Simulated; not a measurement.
# S3Bi4Cl4, a composed functional: a self-consistent calculation at fixed positions

Program: an electronic-structure code (development build), plane waves with its own PAW datasets. The cell is a crystal's, with a point defect. It was generated, and needn't be a real material.

## Input

Lengths are in Å, energies in eV and positions fractional. Keys for the starting density, mixing and convergence are left out.

```yaml
crystal:
  lattice:
    - [7.918994, -0.17812, -0.160445]
    - [-0.09182, 4.225923, -0.085319]
    - [-0.206839, -0.213367, 10.054545]
  atoms:
    - { symbol: S, position: [0.860523, 0.275945, 0.958083] }
    - { symbol: S, position: [0.698057, 0.821173, 0.429534] }
    - { symbol: S, position: [0.242593, 0.767364, 0.028818] }
    - { symbol: Bi, position: [0.129975, 0.202891, 0.861062] }
    - { symbol: Bi, position: [0.368487, 0.720811, 0.356541] }
    - { symbol: Bi, position: [0.583552, 0.221865, 0.616957] }
    - { symbol: Bi, position: [0.865833, 0.76538, 0.131228] }
    - { symbol: Cl, position: [0.535275, 0.288891, 0.20862] }
    - { symbol: Cl, position: [0.975213, 0.771788, 0.661152] }
    - { symbol: Cl, position: [0.04018, 0.288478, 0.322736] }
    - { symbol: Cl, position: [0.468161, 0.825564, 0.816396] }
kpoints:
  mp_grid: { grid: [3, 4, 2], shift: [0.0, 0.5, 0.0] }
magnetization:
  spin_polarized: false
scf:
  occupations: { method: cold, width: 0.0108 }
  lower_state_search: "off"
hamiltonian:
  pseudopotentials: { kind: paw }
  xc: { exchange: { rpw86: 0.66, b88: 0.34 }, correlation: lda }
basis:
  ecutwfc: 420
```

## Result

- Free energy: -57496.3442 eV per cell, -5226.9404 eV per atom (its zero depends on the PAW datasets)
- Energy extrapolated to zero smearing: -57496.3442 eV per cell
- Valence electrons: 106
- k-points at the start of the run: 12
- Spin: not polarised

Electrons near each atom are the smooth valence density's integral over a sphere (radii in Å: S 1.32, Bi 1.40, Cl 1.28). The spheres may overlap, only waves up to 11 Å⁻¹ are summed, and the values aren't ionic charges.

| Atom | Electrons |
|---|---|
| S 1 | 5.41 |
| S 2 | 5.19 |
| S 3 | 5.17 |
| Bi 4 | 12.68 |
| Bi 5 | 12.56 |
| Bi 6 | 12.60 |
| Bi 7 | 12.52 |
| Cl 8 | 6.20 |
| Cl 9 | 6.17 |
| Cl 10 | 6.16 |
| Cl 11 | 6.18 |

Long-wave Fourier components of the smooth valence density, as its integral over the cell times exp(-iG·r), in electrons:

| h k l | d, Å | Re | Im |
|---|---|---|---|
| 0 0 1 | 10.042 | 3.14 | -3.69 |
| 1 0 0 | 7.908 | -0.58 | 0.46 |
| 1 0 -1 | 6.344 | 16.7 | -5.51 |
| 1 0 1 | 6.089 | 21.8 | -2.56 |
| 0 0 2 | 5.021 | -7.58 | 4.49 |
| 1 0 -2 | 4.322 | -22.0 | 3.92 |
| 0 1 0 | 4.220 | 6.01 | 3.56 |
| 1 0 2 | 4.160 | 27.2 | 4.84 |
| 2 0 0 | 3.954 | 12.5 | 1.10 |
| 0 1 -1 | 3.951 | -13.7 | -8.93 |
| 0 1 1 | 3.832 | 16.3 | 6.58 |
| 1 -1 0 | 3.795 | -1.20 | 1.87 |
| 2 0 -1 | 3.733 | -25.6 | 0.28 |
| 1 1 0 | 3.655 | 1.02 | 0.37 |

This state isn't known to be the ground state.
